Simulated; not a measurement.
# Li5O6Re, PBE with spin-orbit coupling: a self-consistent calculation at fixed positions

Program: an electronic-structure code (development build), plane waves with its own PAW datasets. The cell is strained, with displaced atoms. It was generated, and needn't be a real material.

## Input

Lengths are in Å, energies in eV and positions fractional. Keys for the starting density, mixing and convergence are left out.

```yaml
crystal:
  lattice:
    - [2.54412, 4.405916, -0.000352]
    - [2.551386, -4.410134, 0.003537]
    - [1.746412, 0.000653, -4.737446]
  atoms:
    - { symbol: Li, position: [0.639059, 0.288068, 0.990467] }
    - { symbol: Li, position: [0.346686, 0.707638, 0.986797] }
    - { symbol: Li, position: [0.808939, 0.17968, 0.514714] }
    - { symbol: Li, position: [0.166819, 0.85226, 0.46025] }
    - { symbol: O, position: [0.558769, 0.93352, 0.230901] }
    - { symbol: O, position: [0.018801, 0.379163, 0.782813] }
    - { symbol: O, position: [0.420682, 0.111346, 0.813435] }
    - { symbol: O, position: [0.931381, 0.624737, 0.2232] }
    - { symbol: O, position: [0.750181, 0.774015, 0.797843] }
    - { symbol: O, position: [0.249717, 0.241968, 0.211864] }
    - { symbol: Li, position: [0.516007, 0.487161, 0.530141] }
    - { symbol: Re, position: [0.004306, 0.001298, 0.983332] }
kpoints:
  mp_grid: { grid: [4, 4, 4], shift: [0.5, 0.0, 0.5] }
magnetization:
  noncollinear: true
  spin_orbit: true
scf:
  occupations: { method: methfessel_paxton, width: 0.0204 }
hamiltonian:
  pseudopotentials: { kind: paw_fr }
  xc: pbe
basis:
  ecutwfc: 420
```

## Result

- Free energy: -15329.1370 eV per cell, -1277.4281 eV per atom (its zero depends on the PAW datasets)
- Energy extrapolated to zero smearing: -15329.1370 eV per cell
- Valence electrons: 66
- k-points at the start of the run: 32
- Spin: spinor wavefunctions, with every site's spin moment under 0.01 μB

Electrons near each atom are the smooth valence density's integral over a sphere (radii in Å: Li 1.40, O 0.95, Re 1.40). The spheres may overlap, only waves up to 11 Å⁻¹ are summed, and the values aren't ionic charges.

| Atom | Electrons |
|---|---|
| Li 1 | 5.71 |
| Li 2 | 3.98 |
| Li 3 | 3.28 |
| Li 4 | 3.62 |
| O 5 | 5.65 |
| O 6 | 5.69 |
| O 7 | 5.81 |
| O 8 | 5.72 |
| O 9 | 5.79 |
| O 10 | 5.69 |
| Li 11 | 3.15 |
| Re 12 | 14.62 |

Long-wave Fourier components of the smooth valence density, as the integral over the cell of the density times exp(-iG·r), in electrons:

| h k l | d, Å | Re | Im |
|---|---|---|---|
| 0 0 1 | 4.739 | 16.6 | 0.86 |
| 1 -1 0 | 4.408 | 7.18 | -2.59 |
| 0 1 0 | 4.207 | 11.8 | -1.81 |
| 1 0 0 | 4.200 | 7.82 | 0.88 |
| 0 1 1 | 3.763 | 12.4 | -0.94 |
| 1 0 1 | 3.761 | 3.17 | 0.38 |
| 1 -1 1 | 3.229 | 4.83 | 0.64 |
| 1 -1 -1 | 3.226 | 8.67 | -2.16 |
| 0 1 -1 | 2.758 | 4.56 | -0.07 |
| 1 0 -1 | 2.755 | 7.86 | -1.74 |
| 1 1 1 | 2.512 | 1.16 | 2.20 |
| 1 -2 0 | 2.506 | 4.19 | -0.77 |
| 2 -1 0 | 2.502 | 3.49 | -0.79 |
| 1 -2 -1 | 2.401 | -6.49 | -6.20 |

This state isn't known to be the ground state.
